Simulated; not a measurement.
# Si4Nb2, PBE: a self-consistent calculation at fixed positions

Program: an electronic-structure code (development build), plane waves with its own PAW datasets. The cell is a known structure type with other elements put in, then strained and with its atoms displaced. It was generated, and needn't be a real material.

## Input

Lengths are in Å, energies in eV and positions fractional. Keys for the starting density, mixing and convergence are left out.

```yaml
crystal:
  lattice:
    - [-0.052419, 3.124005, -0.018268]
    - [4.414201, -1.63451, 0.014684]
    - [-0.82798, 1.611761, -6.273014]
  atoms:
    - { symbol: Si, position: [0.230933, 0.270117, 0.96626] }
    - { symbol: Si, position: [0.900186, 0.726725, 0.035765] }
    - { symbol: Nb, position: [0.863195, 0.418142, 0.698273] }
    - { symbol: Nb, position: [0.180326, 0.625653, 0.318787] }
    - { symbol: Si, position: [0.602987, 0.798866, 0.608684] }
    - { symbol: Si, position: [0.40205, 0.210565, 0.391844] }
kpoints:
  mp_grid: { grid: [6, 4, 3], shift: [0.5, 0.5, 0.5] }
magnetization:
  spin_polarized: false
scf:
  occupations: { method: fermi_dirac }
  lower_state_search: "off"
hamiltonian:
  pseudopotentials: { kind: paw }
  xc: pbe
basis:
  ecutwfc: 420
```

## Result

- Free energy: -11644.7999 eV per cell, -1940.8000 eV per atom (its zero depends on the PAW datasets)
- Energy extrapolated to zero smearing: -11644.7258 eV per cell
- Valence electrons: 42
- k-points at the start of the run: 36
- Spin: not polarised

Electrons near each atom are the smooth valence density's integral over a sphere (radii in Å: Si 1.40, Nb 1.40). The spheres may overlap, only waves up to 11 Å⁻¹ are summed, and the values aren't ionic charges.

| Atom | Electrons |
|---|---|
| Si 1 | 3.80 |
| Si 2 | 3.86 |
| Nb 3 | 12.26 |
| Nb 4 | 12.18 |
| Si 5 | 3.96 |
| Si 6 | 3.78 |

Long-wave Fourier components of the smooth valence density, as its integral over the cell times exp(-iG·r), in electrons:

| h k l | d, Å | Re | Im |
|---|---|---|---|
| 0 0 1 | 6.263 | -6.99 | 0.42 |
| 0 1 0 | 4.350 | -14.3 | 2.04 |
| 0 1 -1 | 3.808 | -4.46 | 0.34 |
| 0 1 1 | 3.376 | 10.9 | -2.51 |
| 0 0 2 | 3.131 | -7.74 | 1.12 |
| 1 -1 1 | 2.925 | 8.31 | -1.06 |
| 1 0 0 | 2.855 | 6.33 | -1.31 |
| 1 -1 0 | 2.854 | -10.2 | -0.65 |
| 1 0 1 | 2.815 | -10.8 | 1.88 |
| 0 1 -2 | 2.711 | 9.77 | -0.33 |
| 1 -1 2 | 2.485 | 6.28 | -0.66 |
| 1 0 -1 | 2.424 | 7.04 | -0.53 |
| 0 1 2 | 2.400 | 2.73 | -0.40 |
| 1 -1 -1 | 2.359 | 1.16 | -0.30 |

This state isn't known to be the ground state.
